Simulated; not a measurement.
# B6Ru9Sm3, PBE +U: a self-consistent calculation at fixed positions

Program: an electronic-structure code (development build), plane waves with its own PAW datasets. The cell is a slab in vacuum. It was generated, and needn't be a real material.

## Input

Lengths are in Å, energies in eV and positions fractional. Keys for the starting density, mixing and convergence are left out.

```yaml
crystal:
  lattice:
    - [5.76039, 0.0, 0.0]
    - [0.039419, -3.183859, 0.0]
    - [0.0, 0.0, 29.82293104]
  atoms:
    - { symbol: B, position: [0.930467, 0.980363, 0.39205357] }
    - { symbol: B, position: [0.460859, 0.025506, 0.55983868] }
    - { symbol: B, position: [0.956232, 0.008036, 0.71498442] }
    - { symbol: B, position: [0.413628, 0.988323, 0.34836688] }
    - { symbol: B, position: [0.928047, 0.001335, 0.50346417] }
    - { symbol: B, position: [0.468697, 0.092986, 0.66006139] }
    - { symbol: Ru, position: [0.436905, 0.496884, 0.28501558], spin: 2.0 }
    - { symbol: Ru, position: [0.931585, 0.521975, 0.45216075], spin: 2.0 }
    - { symbol: Ru, position: [0.447414, 0.490897, 0.61572668], spin: 2.0 }
    - { symbol: Ru, position: [0.203844, 0.533669, 0.36978377], spin: 2.0 }
    - { symbol: Ru, position: [0.731241, 0.527586, 0.53331437], spin: 2.0 }
    - { symbol: Ru, position: [0.17059, 0.542082, 0.69347366], spin: -2.0 }
    - { symbol: Ru, position: [0.66623, 0.493664, 0.37586625], spin: -2.0 }
    - { symbol: Ru, position: [0.207906, 0.443846, 0.5376789], spin: -2.0 }
    - { symbol: Ru, position: [0.695011, 0.593747, 0.69336465], spin: -2.0 }
    - { symbol: Sm, position: [0.911955, 0.060899, 0.29595719], spin: -5.0 }
    - { symbol: Sm, position: [0.389175, 0.072496, 0.44855325], spin: -5.0 }
    - { symbol: Sm, position: [0.944643, 0.117262, 0.61225645], spin: 5.0 }
kpoints:
  mp_grid: { grid: [3, 6, 1], shift: [0.0, 0.5, 0.0] }
magnetization:
  spin_polarized: true
scf:
  occupations: { method: fermi_dirac }
hamiltonian:
  pseudopotentials: { kind: paw }
  xc: pbe
  hubbard:
    sites: [{ species: Sm, l: f, u_eff: 5.82 }]
    projectors: all-electron-ortho-atomic
efield:
  axis: 3
  dipole_correction: true
  amplitude: -0.069
basis:
  ecutwfc: 420
```

## Result

- Free energy: -78572.0660 eV per cell, -4365.1148 eV per atom (its zero depends on the PAW datasets)
- Energy extrapolated to zero smearing: -78571.7812 eV per cell
- Valence electrons: 210
- k-points at the start of the run: 9
- Spin: collinear

Electrons near each atom are the smooth valence density's integral over a sphere (radii in Å: B 1.15, Ru 1.40, Sm 1.40). The spheres may overlap, only waves up to 11 Å⁻¹ are summed, and the values aren't ionic charges. The spin moments are the program's own, from other spheres that don't overlap.

| Atom | Electrons | Spin moment, μB |
|---|---|---|
| B 1 | 2.79 | -0.01 |
| B 2 | 2.85 | 0.00 |
| B 3 | 2.84 | 0.03 |
| B 4 | 2.96 | -0.01 |
| B 5 | 2.98 | 0.00 |
| B 6 | 3.19 | 0.01 |
| Ru 7 | 14.83 | 0.73 |
| Ru 8 | 15.25 | 0.08 |
| Ru 9 | 15.56 | -0.11 |
| Ru 10 | 15.47 | 0.08 |
| Ru 11 | 15.32 | -0.02 |
| Ru 12 | 15.16 | -0.33 |
| Ru 13 | 15.28 | 0.14 |
| Ru 14 | 15.23 | -0.03 |
| Ru 15 | 15.12 | -0.44 |
| Sm 16 | 13.91 | -5.85 |
| Sm 17 | 13.71 | -5.19 |
| Sm 18 | 13.72 | 5.14 |

Long-wave Fourier components of the smooth valence density, as its integral over the cell times exp(-iG·r), in electrons:

| h k l | d, Å | Re | Im |
|---|---|---|---|
| 0 0 1 | 29.823 | -139 | -3.26 |
| 0 0 2 | 14.912 | 6.91 | -0.50 |
| 0 0 3 | 9.941 | 48.9 | 3.77 |
| 0 0 4 | 7.456 | -11.7 | 0.28 |
| 0 0 5 | 5.965 | -25.1 | -2.05 |
| 1 0 0 | 5.760 | 1.02 | -0.73 |
| 1 0 1 | 5.655 | -4.31 | 5.54 |
| 1 0 -1 | 5.655 | -0.92 | -3.71 |
| 1 0 2 | 5.373 | 6.64 | -0.58 |
| 1 0 -2 | 5.373 | 4.20 | -0.94 |
| 1 0 3 | 4.984 | -6.78 | -7.84 |
| 1 0 -3 | 4.984 | -7.05 | 6.15 |
| 0 0 6 | 4.971 | 6.46 | -7.68 |
| 1 0 4 | 4.558 | 7.28 | 7.88 |

This state isn't known to be the ground state. An open f shell has many self-consistent states, and a run often ends in a higher one.
